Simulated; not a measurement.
# TbRhLi2F6, PBE +U: a self-consistent calculation at fixed positions

Program: an electronic-structure code (development build), plane waves with its own PAW datasets. The cell is a known structure type with other elements put in, then strained and with its atoms displaced. It was generated, and needn't be a real material.

## Input

Lengths are in Å, energies in eV and positions fractional. Keys for the starting density, mixing and convergence are left out.

```yaml
crystal:
  lattice:
    - [-0.009675, 3.685156, 3.695374]
    - [3.682015, -0.008773, 3.694472]
    - [3.685763, 3.688002, -0.012521]
  atoms:
    - { symbol: Tb, position: [0.506888, 0.498985, 0.500402], spin: 6.0 }
    - { symbol: Rh, position: [0.988581, 0.011639, 0.999194], spin: -1.0 }
    - { symbol: Li, position: [0.253221, 0.246182, 0.244683] }
    - { symbol: Li, position: [0.763305, 0.743533, 0.743934] }
    - { symbol: F, position: [0.754943, 0.2372, 0.245829] }
    - { symbol: F, position: [0.237878, 0.759341, 0.24031] }
    - { symbol: F, position: [0.214564, 0.761173, 0.778686] }
    - { symbol: F, position: [0.768219, 0.221094, 0.77786] }
    - { symbol: F, position: [0.219595, 0.244764, 0.765594] }
    - { symbol: F, position: [0.766534, 0.756429, 0.247292] }
kpoints:
  mp_grid: { grid: [4, 4, 4], shift: [0.0, 0.5, 0.5] }
magnetization:
  spin_polarized: true
scf:
  occupations: { method: cold, width: 0.0857 }
hamiltonian:
  pseudopotentials: { kind: paw }
  xc: pbe
  hubbard:
    projectors: atomic
    sites: [{ species: Tb, l: f, u: 6.48, j: 0.98 }]
basis:
  ecutwfc: 420
```

## Result

- Free energy: -21596.1507 eV per cell, -2159.6151 eV per atom (its zero depends on the PAW datasets)
- Energy extrapolated to zero smearing: -21596.1502 eV per cell
- Valence electrons: 84
- k-points at the start of the run: 32
- Spin: collinear
- Total spin moment of the cell: about 5.3 μB

Electrons near each atom are the smooth valence density's integral over a sphere (radii in Å: Tb 1.40, Rh 1.40, Li 1.40, F 0.96). The spheres may overlap, only waves up to 11 Å⁻¹ are summed, and the values aren't ionic charges. The spin moments are the program's own, from other spheres that don't overlap.

| Atom | Electrons | Spin moment, μB |
|---|---|---|
| Tb 1 | 18.31 | 5.24 |
| Rh 2 | 20.19 | -0.11 |
| Li 3 | 2.53 | -0.01 |
| Li 4 | 2.54 | -0.01 |
| F 5 | 7.02 | -0.01 |
| F 6 | 6.94 | 0.00 |
| F 7 | 6.98 | -0.01 |
| F 8 | 7.12 | 0.00 |
| F 9 | 7.00 | -0.01 |
| F 10 | 6.99 | -0.01 |

Eigenvalues of the Hubbard occupation matrices (spin up; spin down):

- Tb 1 4f: 0.99 1.00 1.00 1.00 1.00 1.00 1.00; 0.01 0.01 0.01 0.03 0.04 0.48 0.99

Long-wave Fourier components of the smooth valence density, as its integral over the cell times exp(-iG·r), in electrons:

| h k l | d, Å | Re | Im |
|---|---|---|---|
| 0 0 1 | 4.272 | 2.07 | -0.11 |
| 1 0 0 | 4.268 | 3.28 | 1.73 |
| 0 1 0 | 4.267 | 1.47 | -0.93 |
| 1 1 1 | 4.253 | 1.93 | 0.59 |
| 1 1 0 | 3.701 | 33.7 | 0.77 |
| 1 0 1 | 3.691 | 33.7 | 1.50 |
| 0 1 1 | 3.689 | 33.7 | -0.69 |
| 0 1 -1 | 2.618 | 13.6 | -1.33 |
| 1 0 -1 | 2.618 | 13.8 | -2.20 |
| 1 -1 0 | 2.611 | 13.5 | 0.93 |
| 2 1 1 | 2.609 | 13.6 | 0.84 |
| 1 2 1 | 2.608 | 13.3 | -0.61 |
| 1 1 2 | 2.607 | 13.5 | 0.61 |
| 1 1 -1 | 2.234 | -0.40 | 0.45 |

This state isn't known to be the ground state. An open f shell has many self-consistent states, and a run often ends in a higher one.
